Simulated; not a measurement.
# Sb2Te2I2, PBE: a self-consistent calculation at fixed positions

Program: an electronic-structure code (development build), plane waves with its own PAW datasets. The cell is strained, with displaced atoms. It was generated, and needn't be a real material.

## Input

Lengths are in Å, energies in eV and positions fractional. Keys for the starting density, mixing and convergence are left out.

```yaml
crystal:
  lattice:
    - [7.645835, -0.112107, -0.26125]
    - [0.1892, 5.99772, 3.871655]
    - [-1.310599, -1.024792, 3.956679]
  atoms:
    - { symbol: Sb, position: [0.735563, 0.537485, 0.612132] }
    - { symbol: Sb, position: [0.242219, 0.483767, 0.386433] }
    - { symbol: Te, position: [0.136539, 0.317872, 0.834826] }
    - { symbol: Te, position: [0.876817, 0.74295, 0.065175] }
    - { symbol: I, position: [0.666576, 0.270291, 0.139886] }
    - { symbol: I, position: [0.336442, 0.781084, 0.76022] }
kpoints:
  mp_grid: { grid: [3, 3, 5], shift: [0.0, 0.5, 0.0] }
magnetization:
  spin_polarized: false
scf:
  occupations: { method: fermi_dirac }
  lower_state_search: "off"
hamiltonian:
  pseudopotentials: { kind: paw }
  xc: pbe
basis:
  ecutwfc: 420
```

## Result

- Free energy: -41952.5663 eV per cell, -6992.0944 eV per atom (its zero depends on the PAW datasets)
- Energy extrapolated to zero smearing: -41952.5449 eV per cell
- Valence electrons: 96
- k-points at the start of the run: 23
- Spin: not polarised

Electrons near each atom are the smooth valence density's integral over a sphere (radii in Å: Sb 1.40, Te 1.40, I 1.40). The spheres may overlap, only waves up to 11 Å⁻¹ are summed, and the values aren't ionic charges.

| Atom | Electrons |
|---|---|
| Sb 1 | 13.05 |
| Sb 2 | 13.28 |
| Te 3 | 14.37 |
| Te 4 | 14.13 |
| I 5 | 15.14 |
| I 6 | 15.09 |

Long-wave Fourier components of the smooth valence density, as its integral over the cell times exp(-iG·r), in electrons:

| h k l | d, Å | Re | Im |
|---|---|---|---|
| 1 0 0 | 7.176 | 3.47 | -0.76 |
| 0 1 0 | 6.796 | -31.3 | 2.87 |
| 1 1 0 | 5.209 | -2.27 | 1.17 |
| 1 -1 0 | 4.699 | -5.41 | -0.91 |
| 1 0 -1 | 4.025 | -8.33 | 8.44 |
| 1 -1 -1 | 3.949 | 8.31 | -6.34 |
| 0 1 1 | 3.905 | 1.95 | -2.88 |
| 0 0 1 | 3.851 | 8.70 | 7.94 |
| 2 0 0 | 3.588 | -32.3 | -2.43 |
| 0 2 0 | 3.398 | -20.0 | 11.5 |
| 2 1 0 | 3.317 | -19.2 | 10.2 |
| 2 0 -1 | 3.246 | 13.4 | 2.78 |
| 1 2 0 | 3.201 | 12.2 | -2.07 |
| 2 -1 -1 | 3.139 | 21.9 | -8.57 |

This state isn't known to be the ground state.
